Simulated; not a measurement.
# Pu4Zn8, r2SCAN: a self-consistent calculation at fixed positions

Program: an electronic-structure code (development build), plane waves with its own PAW datasets. The cell matches entry 1523419 of the Crystallography Open Database, at 1.048 times its volume per atom.

## Input

Lengths are in Å, energies in eV and positions fractional. Keys for the starting density, mixing and convergence are left out.

```yaml
crystal:
  lattice:
    - [3.94062254, 7.88124509, 3.94062254]
    - [3.94062254, 0.0, 3.94062254]
    - [-3.94062254, 0.0, 3.94062254]
  atoms:
    - { symbol: Pu, position: [0.0, 0.0, 0.0], spin: 5.0 }
    - { symbol: Pu, position: [0.5, 0.0, 0.5], spin: -5.0 }
    - { symbol: Pu, position: [0.25, 0.25, 0.0], spin: 5.0 }
    - { symbol: Pu, position: [0.75, 0.25, 0.5], spin: -5.0 }
    - { symbol: Zn, position: [0.125, 0.625, 0.5] }
    - { symbol: Zn, position: [0.625, 0.625, 0.0] }
    - { symbol: Zn, position: [0.375, 0.625, 0.75] }
    - { symbol: Zn, position: [0.875, 0.625, 0.25] }
    - { symbol: Zn, position: [0.375, 0.625, 0.25] }
    - { symbol: Zn, position: [0.875, 0.625, 0.75] }
    - { symbol: Zn, position: [0.125, 0.125, 0.5] }
    - { symbol: Zn, position: [0.625, 0.125, 0.0] }
kpoints:
  mp_grid: { grid: [3, 4, 3], shift: [0.5, 0.5, 0.5] }
magnetization:
  spin_polarized: true
scf:
  occupations: { method: cold, width: 0.0109 }
hamiltonian:
  pseudopotentials: { kind: paw }
  xc: r2scan
basis:
  ecutwfc: 500
```

## Result

- Free energy: -86922.1953 eV per cell, -7243.5163 eV per atom (its zero depends on the PAW datasets)
- Energy extrapolated to zero smearing: -86922.1952 eV per cell
- Valence electrons: 160
- k-points at the start of the run: 18 (the crystal's symmetry wasn't imposed)
- Spin: collinear
- Total spin moment of the cell: about 0.0 μB

Electrons near each atom are the smooth valence density's integral over a sphere (radii in Å: Pu 1.40, Zn 1.40). The spheres may overlap, only waves up to 11 Å⁻¹ are summed, and the values aren't ionic charges. The spin moments are the program's own, from other spheres that don't overlap.

| Atom | Electrons | Spin moment, μB |
|---|---|---|
| Pu 1 | 13.29 | 5.25 |
| Pu 2 | 13.29 | -5.25 |
| Pu 3 | 13.29 | 5.25 |
| Pu 4 | 13.29 | -5.25 |
| Zn 5 | 11.25 | -0.01 |
| Zn 6 | 11.25 | 0.01 |
| Zn 7 | 11.24 | 0.00 |
| Zn 8 | 11.24 | 0.00 |
| Zn 9 | 11.24 | 0.00 |
| Zn 10 | 11.24 | 0.00 |
| Zn 11 | 11.25 | 0.00 |
| Zn 12 | 11.25 | 0.00 |

Long-wave Fourier components of the smooth valence density, as the integral over the cell of the density times exp(-iG·r), in electrons:

| h k l | d, Å | Re | Im |
|---|---|---|---|
| 0 1 0 | 4.550 | -6.46 | 6.46 |
| 1 0 1 | 4.550 | -6.44 | 6.44 |
| 2 1 0 | 4.550 | -6.45 | -6.45 |
| 1 0 -1 | 4.550 | -6.44 | 6.44 |
| 2 0 0 | 3.941 | 0.00 | 0.02 |
| 1 -1 1 | 2.786 | 26.7 | 0.00 |
| 1 -1 -1 | 2.786 | 26.7 | 0.00 |
| 3 1 1 | 2.786 | 26.7 | 0.00 |
| 3 1 -1 | 2.786 | 26.7 | 0.00 |
| 0 0 2 | 2.786 | 26.9 | 0.00 |
| 2 2 0 | 2.786 | 26.6 | 0.00 |
| 2 -1 0 | 2.376 | 31.0 | -31.0 |
| 3 0 1 | 2.376 | 31.0 | 31.0 |
| 3 0 -1 | 2.376 | 31.0 | 31.0 |

This state isn't known to be the ground state. An open f shell has many self-consistent states, and a run often ends in a higher one.
